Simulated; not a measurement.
# Cr2Sb2, r2SCAN: a self-consistent calculation at fixed positions

Program: an electronic-structure code (development build), plane waves with its own PAW datasets. The cell is a known structure type with other elements put in, at an estimated volume. It was generated, and needn't be a real material.

## Input

Lengths are in Å, energies in eV and positions fractional. Keys for the starting density, mixing and convergence are left out.

```yaml
crystal:
  lattice:
    - [2.918896, 2.918896, 5.837792]
    - [-2.918896, 2.918896, 0.0]
    - [2.918896, 2.918896, 0.0]
  atoms:
    - { symbol: Cr, position: [0.0, 0.0, 0.0], spin: 3.0 }
    - { symbol: Cr, position: [0.5, 0.5, 0.0], spin: 3.0 }
    - { symbol: Sb, position: [0.25, 0.0, 0.25] }
    - { symbol: Sb, position: [0.75, 0.5, 0.25] }
kpoints:
  mp_grid: { grid: [3, 4, 5], shift: [0.0, 0.0, 0.0] }
magnetization:
  spin_polarized: true
scf:
  occupations: { method: tetrahedron }
hamiltonian:
  pseudopotentials: { kind: paw }
  xc: r2scan
basis:
  ecutwfc: 500
```

## Result

- Free energy: -19761.7782 eV per cell, -4940.4445 eV per atom (its zero depends on the PAW datasets)
- Valence electrons: 58
- k-points at the start of the run: 24
- Spin: collinear
- Total spin moment of the cell: about 6.0 μB

Electrons near each atom are the smooth valence density's integral over a sphere (radii in Å: Cr 1.40, Sb 1.40). The spheres may overlap, only waves up to 11 Å⁻¹ are summed, and the values aren't ionic charges. The spin moments are the program's own, from other spheres that don't overlap.

| Atom | Electrons | Spin moment, μB |
|---|---|---|
| Cr 1 | 13.36 | 3.13 |
| Cr 2 | 13.36 | 3.13 |
| Sb 3 | 13.46 | -0.24 |
| Sb 4 | 13.46 | -0.24 |

Long-wave Fourier components of the smooth valence density, as the integral over the cell of the density times exp(-iG·r), in electrons:

| h k l | d, Å | Re | Im |
|---|---|---|---|
| 2 0 1 | 3.370 | 20.1 | 19.5 |
| 0 0 1 | 3.370 | 20.1 | -19.5 |
| 1 1 0 | 3.370 | 20.1 | -19.5 |
| 1 -1 0 | 3.370 | 20.1 | -19.5 |
| 1 1 1 | 2.919 | 1.05 | 0.00 |
| 1 -1 1 | 2.919 | 1.05 | 0.00 |
| 2 0 0 | 2.919 | 1.04 | 0.00 |
| 0 2 0 | 2.064 | 26.0 | 0.00 |
| 1 1 -1 | 2.064 | 26.0 | 0.00 |
| 1 -1 -1 | 2.064 | 26.0 | 0.00 |
| 2 0 2 | 2.064 | 26.0 | 0.00 |
| 3 1 1 | 2.064 | 25.9 | 0.00 |
| 3 -1 1 | 2.064 | 25.9 | 0.00 |
| 0 2 -1 | 1.760 | 11.5 | 9.75 |

This state isn't known to be the ground state.
